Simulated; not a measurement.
# O3PbTi, r2SCAN: a self-consistent calculation at fixed positions

Program: an electronic-structure code (development build), plane waves with its own PAW datasets. The cell is strained, with displaced atoms. It was generated, and needn't be a real material.

## Input

Lengths are in Å, energies in eV and positions fractional. Keys for the starting density, mixing and convergence are left out.

```yaml
crystal:
  lattice:
    - [3.94702648, 0.03007297, 0.02002222]
    - [0.03007297, 3.96587739, -0.03597241]
    - [0.02120645, -0.03810003, 4.17183062]
  atoms:
    - { symbol: O, position: [0.4985361, 0.00454301, 0.61217831] }
    - { symbol: O, position: [0.99479709, 0.50506259, 0.61261554] }
    - { symbol: O, position: [0.50369123, 0.49356535, 0.13301168] }
    - { symbol: Pb, position: [0.00057693, 0.99543898, 0.99339258] }
    - { symbol: Ti, position: [0.49601147, 0.49596292, 0.5172292] }
kpoints:
  mp_grid: { grid: [5, 5, 4], shift: [0.0, 0.0, 0.0] }
magnetization:
  spin_polarized: true
scf:
  occupations: { method: tetrahedron }
hamiltonian:
  pseudopotentials: { kind: paw }
  xc: r2scan
basis:
  ecutwfc: 500
```

## Result

- Free energy: -16135.4981 eV per cell, -3227.0996 eV per atom (its zero depends on the PAW datasets)
- Valence electrons: 44
- k-points at the start of the run: 51
- Spin: collinear, with every site's spin moment under 0.01 μB

Electrons near each atom are the smooth valence density's integral over a sphere (radii in Å: O 0.95, Pb 1.40, Ti 1.40). The spheres may overlap, only waves up to 11 Å⁻¹ are summed, and the values aren't ionic charges.

| Atom | Electrons |
|---|---|
| O 1 | 5.72 |
| O 2 | 5.72 |
| O 3 | 5.86 |
| Pb 4 | 11.80 |
| Ti 5 | 12.44 |

Long-wave Fourier components of the smooth valence density, as the integral over the cell of the density times exp(-iG·r), in electrons:

| h k l | d, Å | Re | Im |
|---|---|---|---|
| 0 0 1 | 4.171 | -3.62 | 4.24 |
| 0 1 0 | 3.965 | -4.33 | -0.15 |
| 1 0 0 | 3.946 | -4.33 | 0.00 |
| 0 1 -1 | 2.901 | 11.3 | -2.55 |
| 1 0 1 | 2.882 | 11.2 | 2.94 |
| 1 0 -1 | 2.852 | 11.0 | -2.64 |
| 0 1 1 | 2.848 | 10.9 | 3.00 |
| 1 1 0 | 2.819 | 9.42 | 0.68 |
| 1 -1 0 | 2.776 | 9.29 | -0.94 |
| 1 1 -1 | 2.342 | 7.95 | 6.61 |
| 1 -1 1 | 2.333 | 7.94 | -6.77 |
| 1 1 1 | 2.329 | 7.82 | -6.90 |
| 1 -1 -1 | 2.290 | 7.56 | 6.55 |
| 0 0 2 | 2.086 | 10.1 | -10.3 |

This state isn't known to be the ground state.
